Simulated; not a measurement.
# VF3K, PBE +U with spin-orbit coupling: a self-consistent calculation at fixed positions

Program: an electronic-structure code (development build), plane waves with its own PAW datasets. The cell is a known structure type with other elements put in, at an estimated volume, with no exact symmetry. It was generated, and needn't be a real material.

## Input

Lengths are in Å, energies in eV and positions fractional. Keys for the starting density, mixing and convergence are left out.

```yaml
crystal:
  lattice:
    - [4.26665878, 0.0, 0.0]
    - [0.0, 4.26665878, 0.0]
    - [0.0, 0.0, 4.26665878]
  atoms:
    - { symbol: V, position: [0.992952098, 0.99533029, 0.012619996] }
    - { symbol: F, position: [0.510268039, 0.996280819, 0.005293954] }
    - { symbol: F, position: [0.002680426, 0.499235534, 2.6389e-05] }
    - { symbol: F, position: [0.996350582, 0.000730449, 0.50743917] }
    - { symbol: K, position: [0.48488954, 0.509584815, 0.496628975] }
kpoints:
  mp_grid: { grid: [4, 4, 4], shift: [0.0, 0.0, 0.0] }
magnetization:
  noncollinear: true
  spin_orbit: true
scf:
  occupations: { method: fermi_dirac, width: 0.0409 }
hamiltonian:
  pseudopotentials: { kind: paw_fr }
  xc: pbe
  hubbard:
    projectors: all-electron-ortho-atomic
    sites: [{ species: V, l: d, u_eff: 3.11 }]
basis:
  ecutwfc: 420
```

## Result

- Free energy: -6876.6713 eV per cell, -1375.3343 eV per atom (its zero depends on the PAW datasets)
- Energy extrapolated to zero smearing: -6876.6606 eV per cell
- Valence electrons: 43
- k-points at the start of the run: 36
- Spin: spinor wavefunctions, with every site's spin moment under 0.01 μB

Electrons near each atom are the smooth valence density's integral over a sphere (radii in Å: V 1.40, F 0.96, K 1.40). The spheres may overlap, only waves up to 11 Å⁻¹ are summed, and the values aren't ionic charges.

| Atom | Electrons |
|---|---|
| V 1 | 12.03 |
| F 2 | 6.71 |
| F 3 | 6.71 |
| F 4 | 6.71 |
| K 5 | 7.80 |

Eigenvalues of the Hubbard occupation matrices (spin and orbital together):

- V 1 3d: 0.04 0.04 0.09 0.09 0.10 0.10 0.54 0.54 0.99 0.99

Long-wave Fourier components of the smooth valence density, as its integral over the cell times exp(-iG·r), in electrons:

| h k l | d, Å | Re | Im |
|---|---|---|---|
| 0 0 1 | 4.267 | 9.87 | -0.85 |
| 0 1 0 | 4.267 | 9.89 | 0.78 |
| 1 0 0 | 4.267 | 9.93 | 0.28 |
| 0 1 1 | 3.017 | 7.89 | -0.41 |
| 0 1 -1 | 3.017 | 7.82 | 0.55 |
| 1 0 1 | 3.017 | 7.89 | 0.88 |
| 1 0 -1 | 3.017 | 7.84 | 1.11 |
| 1 1 0 | 3.017 | 7.88 | 1.20 |
| 1 -1 0 | 3.017 | 7.85 | 1.68 |
| 1 1 1 | 2.463 | -11.4 | 0.29 |
| 1 1 -1 | 2.463 | -11.5 | 0.84 |
| 1 -1 1 | 2.463 | -11.4 | -0.39 |
| 1 -1 -1 | 2.463 | -11.4 | 0.15 |
| 0 0 2 | 2.133 | 22.2 | -1.53 |

A later search on this cell and these settings reached a state 547 meV per atom lower, so the state above isn't the ground state.
